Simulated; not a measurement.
# Ni2Bi2Sb2O10, r2SCAN: a self-consistent calculation at fixed positions

Program: an electronic-structure code (development build), plane waves with its own PAW datasets. The cell is a known structure type with other elements put in, then strained and with its atoms displaced. It was generated, and needn't be a real material.

## Input

Lengths are in Å, energies in eV and positions fractional. Keys for the starting density, mixing and convergence are left out.

```yaml
crystal:
  lattice:
    - [6.905663, 0.053109, 0.000455]
    - [-2.485439, 6.600172, -0.002732]
    - [-0.522242, -1.970758, 4.991458]
  atoms:
    - { symbol: Ni, position: [0.362594, 0.734896, 0.834321] }
    - { symbol: Ni, position: [0.637253, 0.266245, 0.167324] }
    - { symbol: Bi, position: [0.240244, 0.970647, 0.412117] }
    - { symbol: Bi, position: [0.764653, 0.032069, 0.58307] }
    - { symbol: Sb, position: [0.181428, 0.385839, 0.153252] }
    - { symbol: Sb, position: [0.812442, 0.611362, 0.839875] }
    - { symbol: O, position: [0.499187, 0.044161, 0.770537] }
    - { symbol: O, position: [0.505862, 0.949357, 0.234521] }
    - { symbol: O, position: [0.231379, 0.633195, 0.417368] }
    - { symbol: O, position: [0.769377, 0.367529, 0.582313] }
    - { symbol: O, position: [0.233591, 0.423257, 0.867402] }
    - { symbol: O, position: [0.764726, 0.574358, 0.127734] }
    - { symbol: O, position: [0.915868, 0.201908, 0.08408] }
    - { symbol: O, position: [0.085387, 0.801076, 0.914863] }
    - { symbol: O, position: [0.348665, 0.275344, 0.27089] }
    - { symbol: O, position: [0.6525, 0.726863, 0.731664] }
kpoints:
  mp_grid: { grid: [3, 3, 4], shift: [0.0, 0.5, 0.0] }
magnetization:
  spin_polarized: false
scf:
  occupations: { method: gaussian, width: 0.0184 }
  lower_state_search: "off"
hamiltonian:
  pseudopotentials: { kind: paw }
  xc: r2scan
basis:
  ecutwfc: 500
```

## Result

- Free energy: -55183.9811 eV per cell, -3448.9988 eV per atom (its zero depends on the PAW datasets)
- Energy extrapolated to zero smearing: -55183.9789 eV per cell
- Valence electrons: 156
- k-points at the start of the run: 19
- Spin: not polarised

Electrons near each atom are the smooth valence density's integral over a sphere (radii in Å: Ni 1.38, Bi 1.40, Sb 1.40, O 0.95). The spheres may overlap, only waves up to 11 Å⁻¹ are summed, and the values aren't ionic charges.

| Atom | Electrons |
|---|---|
| Ni 1 | 17.27 |
| Ni 2 | 17.27 |
| Bi 3 | 12.60 |
| Bi 4 | 12.61 |
| Sb 5 | 15.39 |
| Sb 6 | 15.42 |
| O 7 | 5.64 |
| O 8 | 5.65 |
| O 9 | 5.84 |
| O 10 | 5.87 |
| O 11 | 5.88 |
| O 12 | 5.88 |
| O 13 | 5.82 |
| O 14 | 5.78 |
| O 15 | 5.84 |
| O 16 | 5.87 |

Long-wave Fourier components of the smooth valence density, as its integral over the cell times exp(-iG·r), in electrons:

| h k l | d, Å | Re | Im |
|---|---|---|---|
| 1 0 0 | 6.306 | -15.2 | 0.32 |
| 0 1 0 | 6.157 | -3.47 | -0.21 |
| 1 -1 0 | 5.674 | -26.2 | 0.40 |
| 0 0 1 | 4.991 | 16.9 | 0.03 |
| 0 1 -1 | 4.843 | 16.8 | 0.39 |
| 1 0 -1 | 4.444 | 11.0 | -0.44 |
| 1 -1 1 | 4.016 | -11.8 | 0.51 |
| 1 1 0 | 3.727 | 2.76 | -0.87 |
| 1 1 -1 | 3.687 | -16.4 | -0.36 |
| 1 0 1 | 3.537 | -7.82 | -0.17 |
| 1 -1 -1 | 3.526 | 12.5 | -0.10 |
| 2 -1 0 | 3.409 | 37.6 | 0.62 |
| 1 -2 0 | 3.338 | -11.2 | 0.55 |
| 0 1 1 | 3.326 | -57.5 | -0.31 |

This state isn't known to be the ground state.
